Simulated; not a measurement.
# Ga4Se4, PBE: a self-consistent calculation at fixed positions

Program: an electronic-structure code (development build), plane waves with its own PAW datasets. The cell is a slab in vacuum. It was generated, and needn't be a real material.

## Input

Lengths are in Å, energies in eV and positions fractional. Keys for the starting density, mixing and convergence are left out.

```yaml
crystal:
  lattice:
    - [3.632704, 0.0, 0.0]
    - [-0.027236, -15.478829, 0.0]
    - [0.0, 0.0, 18.51542404]
  atoms:
    - { symbol: Ga, position: [0.973211, 0.892528, 0.52864712] }
    - { symbol: Ga, position: [0.419118, 0.404976, 0.46406025] }
    - { symbol: Ga, position: [0.934139, 0.605354, 0.54092329] }
    - { symbol: Ga, position: [0.514955, 0.088589, 0.45907671] }
    - { symbol: Se, position: [0.026293, 0.175142, 0.52701873] }
    - { symbol: Se, position: [0.468055, 0.66315, 0.48223875] }
    - { symbol: Se, position: [0.93072, 0.32295, 0.53119978] }
    - { symbol: Se, position: [0.474206, 0.839722, 0.47002581] }
kpoints:
  mp_grid: { grid: [5, 2, 1], shift: [0.5, 0.0, 0.0] }
magnetization:
  spin_polarized: false
scf:
  occupations: { method: fermi_dirac }
  lower_state_search: "off"
hamiltonian:
  pseudopotentials: { kind: paw }
  xc: pbe
efield:
  axis: 3
  dipole_correction: true
  amplitude: -0.245
basis:
  ecutwfc: 420
```

## Result

- Free energy: -37006.4110 eV per cell, -4625.8014 eV per atom (its zero depends on the PAW datasets)
- Energy extrapolated to zero smearing: -37006.3551 eV per cell
- Valence electrons: 116
- k-points at the start of the run: 6
- Spin: not polarised

Electrons near each atom are the smooth valence density's integral over a sphere (radii in Å: Ga 1.40, Se 1.40). The spheres may overlap, only waves up to 11 Å⁻¹ are summed, and the values aren't ionic charges.

| Atom | Electrons |
|---|---|
| Ga 1 | 12.10 |
| Ga 2 | 11.75 |
| Ga 3 | 12.07 |
| Ga 4 | 11.71 |
| Se 5 | 15.05 |
| Se 6 | 15.11 |
| Se 7 | 15.08 |
| Se 8 | 15.14 |

Long-wave Fourier components of the smooth valence density, as its integral over the cell times exp(-iG·r), in electrons:

| h k l | d, Å | Re | Im |
|---|---|---|---|
| 0 0 1 | 18.515 | -112 | 0.56 |
| 0 1 0 | 15.479 | 0.58 | 0.52 |
| 0 1 1 | 11.876 | 1.86 | -2.63 |
| 0 1 -1 | 11.876 | -3.03 | 1.27 |
| 0 0 2 | 9.258 | 102 | -1.02 |
| 0 1 2 | 7.945 | -4.14 | 4.67 |
| 0 1 -2 | 7.945 | 5.36 | -2.40 |
| 0 2 0 | 7.739 | -15.7 | 0.47 |
| 0 2 1 | 7.141 | 16.9 | -2.90 |
| 0 2 -1 | 7.141 | 14.1 | 1.86 |
| 0 0 3 | 6.172 | -86.1 | 1.35 |
| 0 2 2 | 5.938 | -17.6 | 5.13 |
| 0 2 -2 | 5.938 | -12.4 | -3.83 |
| 0 1 3 | 5.733 | 6.16 | -6.32 |

This state isn't known to be the ground state.
